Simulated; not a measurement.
# Nd2F2S2, PBE: a self-consistent calculation at fixed positions

Program: an electronic-structure code (development build), plane waves with its own PAW datasets. The cell matches entry 1525878 of the Crystallography Open Database, at 0.993 times its volume per atom.

## Input

Lengths are in Å, energies in eV and positions fractional. Keys for the starting density, mixing and convergence are left out.

```yaml
crystal:
  lattice:
    - [3.91833, 0.0, 0.0]
    - [0.0, 3.91833, 0.0]
    - [0.0, 0.0, 6.888951]
  atoms:
    - { symbol: Nd, position: [0.25, 0.25, 0.2303] }
    - { symbol: Nd, position: [0.75, 0.75, 0.7697] }
    - { symbol: F, position: [0.75, 0.25, 0.0] }
    - { symbol: F, position: [0.25, 0.75, 0.0] }
    - { symbol: S, position: [0.25, 0.25, 0.6478] }
    - { symbol: S, position: [0.75, 0.75, 0.3522] }
kpoints:
  mp_grid: { grid: [5, 5, 3], shift: [0.0, 0.0, 0.5] }
magnetization:
  spin_polarized: false
scf:
  occupations: { method: fermi_dirac, width: 0.0382 }
  lower_state_search: "off"
hamiltonian:
  pseudopotentials: { kind: paw }
  xc: pbe
basis:
  ecutwfc: 420
```

## Result

- Free energy: -18090.9158 eV per cell, -3015.1526 eV per atom (its zero depends on the PAW datasets)
- Energy extrapolated to zero smearing: -18090.7692 eV per cell
- Valence electrons: 54
- k-points at the start of the run: 12
- Spin: not polarised

Electrons near each atom are the smooth valence density's integral over a sphere (radii in Å: Nd 1.40, F 0.96, S 1.32). The spheres may overlap, only waves up to 11 Å⁻¹ are summed, and the values aren't ionic charges.

| Atom | Electrons |
|---|---|
| Nd 1 | 11.45 |
| Nd 2 | 11.45 |
| F 3 | 6.72 |
| F 4 | 6.72 |
| S 5 | 5.40 |
| S 6 | 5.40 |

Long-wave Fourier components of the smooth valence density, as its integral over the cell times exp(-iG·r), in electrons:

| h k l | d, Å | Re | Im |
|---|---|---|---|
| 0 0 1 | 6.889 | 9.98 | 0.00 |
| 0 0 2 | 3.445 | -5.08 | 0.00 |
| 0 1 1 | 3.406 | -9.73 | 0.00 |
| 0 1 -1 | 3.406 | 9.73 | 0.00 |
| 1 0 1 | 3.406 | -9.73 | 0.00 |
| 1 0 -1 | 3.406 | 9.73 | 0.00 |
| 1 1 0 | 2.771 | -5.88 | 0.00 |
| 1 -1 0 | 2.771 | 5.88 | 0.00 |
| 0 1 2 | 2.587 | -6.35 | 0.00 |
| 0 1 -2 | 2.587 | 6.35 | 0.00 |
| 1 0 2 | 2.587 | -6.35 | 0.00 |
| 1 0 -2 | 2.587 | 6.35 | 0.00 |
| 1 1 1 | 2.571 | 11.0 | 0.00 |
| 1 1 -1 | 2.571 | 11.0 | 0.00 |

This state isn't known to be the ground state.
